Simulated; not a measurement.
# GaMn3C, PBE with spin-orbit coupling: a self-consistent calculation at fixed positions

Program: an electronic-structure code (development build), plane waves with its own PAW datasets. The cell matches entry 1008110 of the Crystallography Open Database, at 0.993 times its volume per atom.

## Input

Lengths are in Å, energies in eV and positions fractional. Keys for the starting density, mixing and convergence are left out.

```yaml
crystal:
  lattice:
    - [3.887374, 0.0, 0.0]
    - [0.0, 3.887374, 0.0]
    - [0.0, 0.0, 3.887374]
  atoms:
    - { symbol: Ga, position: [0.0, 0.0, 0.0] }
    - { symbol: Mn, position: [0.0, 0.5, 0.5] }
    - { symbol: Mn, position: [0.5, 0.0, 0.5] }
    - { symbol: Mn, position: [0.5, 0.5, 0.0] }
    - { symbol: C, position: [0.5, 0.5, 0.5] }
kpoints:
  mp_grid: { grid: [5, 5, 5], shift: [0.5, 0.5, 0.5] }
magnetization:
  noncollinear: true
  spin_orbit: true
scf:
  occupations: { method: fermi_dirac }
hamiltonian:
  pseudopotentials: { kind: paw_fr }
  xc: pbe
basis:
  ecutwfc: 420
```

## Result

- Free energy: -15730.9957 eV per cell, -3146.1991 eV per atom (its zero depends on the PAW datasets)
- Energy extrapolated to zero smearing: -15730.8363 eV per cell
- Valence electrons: 62
- k-points at the start of the run: 10
- Spin: spinor wavefunctions, with every site's spin moment under 0.01 μB

Electrons near each atom are the smooth valence density's integral over a sphere (radii in Å: Ga 1.40, Mn 1.40, C 1.06). The spheres may overlap, only waves up to 11 Å⁻¹ are summed, and the values aren't ionic charges.

| Atom | Electrons |
|---|---|
| Ga 1 | 12.17 |
| Mn 2 | 15.04 |
| Mn 3 | 15.04 |
| Mn 4 | 15.04 |
| C 5 | 4.26 |

Long-wave Fourier components of the smooth valence density, as its integral over the cell times exp(-iG·r), in electrons:

| h k l | d, Å | Re | Im |
|---|---|---|---|
| 0 0 1 | 3.887 | -4.55 | 0.00 |
| 0 1 0 | 3.887 | -4.55 | 0.00 |
| 1 0 0 | 3.887 | -4.55 | 0.00 |
| 0 1 1 | 2.749 | 0.93 | 0.00 |
| 0 1 -1 | 2.749 | 0.93 | 0.00 |
| 1 0 1 | 2.749 | 0.93 | 0.00 |
| 1 0 -1 | 2.749 | 0.93 | 0.00 |
| 1 1 0 | 2.749 | 0.93 | 0.00 |
| 1 -1 0 | 2.749 | 0.93 | 0.00 |
| 1 1 1 | 2.244 | 30.9 | 0.00 |
| 1 1 -1 | 2.244 | 30.9 | 0.00 |
| 1 -1 1 | 2.244 | 30.9 | 0.00 |
| 1 -1 -1 | 2.244 | 30.9 | 0.00 |
| 0 0 2 | 1.944 | 29.6 | 0.00 |

A later search on this cell and these settings reached a state 132 meV per atom lower, so the state above isn't the ground state.
